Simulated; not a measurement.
# Tl2SnCl6, PBE: a self-consistent calculation at fixed positions

Program: an electronic-structure code (development build), plane waves with its own PAW datasets. The cell is a known structure type with other elements put in, then strained and with its atoms displaced. It was generated, and needn't be a real material.

## Input

Lengths are in Å, energies in eV and positions fractional. Keys for the starting density, mixing and convergence are left out.

```yaml
crystal:
  lattice:
    - [-0.112885, 5.140777, 4.955759]
    - [4.981292, -0.050197, 4.89307]
    - [4.894311, 4.991108, 0.036783]
  atoms:
    - { symbol: Tl, position: [0.252454, 0.256642, 0.25661] }
    - { symbol: Tl, position: [0.75311, 0.754099, 0.751929] }
    - { symbol: Sn, position: [0.008453, 0.997709, 0.005822] }
    - { symbol: Cl, position: [0.750897, 0.238906, 0.249759] }
    - { symbol: Cl, position: [0.23131, 0.763113, 0.247273] }
    - { symbol: Cl, position: [0.239158, 0.76031, 0.749945] }
    - { symbol: Cl, position: [0.765563, 0.231707, 0.769412] }
    - { symbol: Cl, position: [0.235113, 0.240004, 0.753276] }
    - { symbol: Cl, position: [0.752908, 0.775023, 0.241885] }
kpoints:
  mp_grid: { grid: [3, 3, 3], shift: [0.5, 0.0, 0.5] }
magnetization:
  spin_polarized: false
scf:
  occupations: { method: fermi_dirac }
  lower_state_search: "off"
hamiltonian:
  pseudopotentials: { kind: paw }
  xc: pbe
basis:
  ecutwfc: 420
```

## Result

- Free energy: -35398.3780 eV per cell, -3933.1531 eV per atom (its zero depends on the PAW datasets)
- Energy extrapolated to zero smearing: -35398.3780 eV per cell
- Valence electrons: 82
- k-points at the start of the run: 14
- Spin: not polarised

Electrons near each atom are the smooth valence density's integral over a sphere (radii in Å: Tl 1.40, Sn 1.40, Cl 1.28). The spheres may overlap, only waves up to 11 Å⁻¹ are summed, and the values aren't ionic charges.

| Atom | Electrons |
|---|---|
| Tl 1 | 11.08 |
| Tl 2 | 11.08 |
| Sn 3 | 12.48 |
| Cl 4 | 6.23 |
| Cl 5 | 6.24 |
| Cl 6 | 6.21 |
| Cl 7 | 6.23 |
| Cl 8 | 6.27 |
| Cl 9 | 6.25 |

Long-wave Fourier components of the smooth valence density, as its integral over the cell times exp(-iG·r), in electrons:

| h k l | d, Å | Re | Im |
|---|---|---|---|
| 1 0 0 | 5.891 | 14.0 | -0.49 |
| 0 1 0 | 5.793 | 14.6 | 0.11 |
| 1 1 1 | 5.720 | 14.7 | -0.83 |
| 0 0 1 | 5.665 | 12.4 | -0.42 |
| 1 0 1 | 5.087 | 2.19 | 1.30 |
| 0 1 1 | 4.991 | 2.00 | 0.18 |
| 1 1 0 | 4.905 | 2.20 | 1.33 |
| 1 -1 0 | 3.635 | 16.9 | 0.18 |
| 2 1 1 | 3.567 | 16.7 | -2.37 |
| 1 0 -1 | 3.507 | 16.4 | 0.07 |
| 0 1 -1 | 3.497 | 16.6 | 0.31 |
| 1 1 2 | 3.494 | 16.3 | -2.14 |
| 1 2 1 | 3.490 | 16.6 | -2.38 |
| 2 0 1 | 3.105 | 7.34 | -1.01 |

This state isn't known to be the ground state.
